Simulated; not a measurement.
# GdO, a composed functional: a self-consistent calculation at fixed positions

Program: an electronic-structure code (development build), plane waves with its own PAW datasets. The cell is a known structure type with other elements put in, at an estimated volume. It was generated, and needn't be a real material.

## Input

Lengths are in Å, energies in eV and positions fractional. Keys for the starting density, mixing and convergence are left out.

```yaml
crystal:
  lattice:
    - [0.0, 2.642401, 2.642401]
    - [2.642401, 0.0, 2.642401]
    - [2.642401, 2.642401, 0.0]
  atoms:
    - { symbol: Gd, position: [0.0, 0.0, 0.0] }
    - { symbol: O, position: [0.5, 0.5, 0.5] }
kpoints:
  mp_grid: { grid: [6, 6, 6], shift: [0.0, 0.0, 0.0] }
magnetization:
  spin_polarized: false
scf:
  occupations: { method: fermi_dirac }
  lower_state_search: "off"
hamiltonian:
  pseudopotentials: { kind: paw }
  xc:
    exchange: { pbe: { weight: 1.0, kappa: 0.6, mu: 0.1886 } }
    correlation: lyp
basis:
  ecutwfc: 420
```

## Result

- Free energy: -9843.4026 eV per cell, -4921.7013 eV per atom (its zero depends on the PAW datasets)
- Energy extrapolated to zero smearing: -9843.0090 eV per cell
- Valence electrons: 24
- k-points at the start of the run: 16
- Spin: not polarised

Electrons near each atom are the smooth valence density's integral over a sphere (radii in Å: Gd 1.40, O 0.95). The spheres may overlap, only waves up to 11 Å⁻¹ are summed, and the values aren't ionic charges.

| Atom | Electrons |
|---|---|
| Gd 1 | 15.82 |
| O 2 | 5.55 |

Long-wave Fourier components of the smooth valence density, as its integral over the cell times exp(-iG·r), in electrons:

| h k l | d, Å | Re | Im |
|---|---|---|---|
| 0 0 1 | 3.051 | 6.16 | 0.00 |
| 0 1 0 | 3.051 | 6.16 | 0.00 |
| 1 0 0 | 3.051 | 6.16 | 0.00 |
| 1 1 1 | 3.051 | 6.16 | 0.00 |
| 0 1 1 | 2.642 | 13.6 | 0.00 |
| 1 0 1 | 2.642 | 13.6 | 0.00 |
| 1 1 0 | 2.642 | 13.6 | 0.00 |
| 0 1 -1 | 1.869 | 8.60 | 0.00 |
| 1 0 -1 | 1.869 | 8.60 | 0.00 |
| 1 1 2 | 1.869 | 8.60 | 0.00 |
| 1 2 1 | 1.869 | 8.60 | 0.00 |
| 1 -1 0 | 1.869 | 8.60 | 0.00 |
| 2 1 1 | 1.869 | 8.60 | 0.00 |
| 0 1 2 | 1.593 | 2.34 | 0.00 |

This state isn't known to be the ground state.
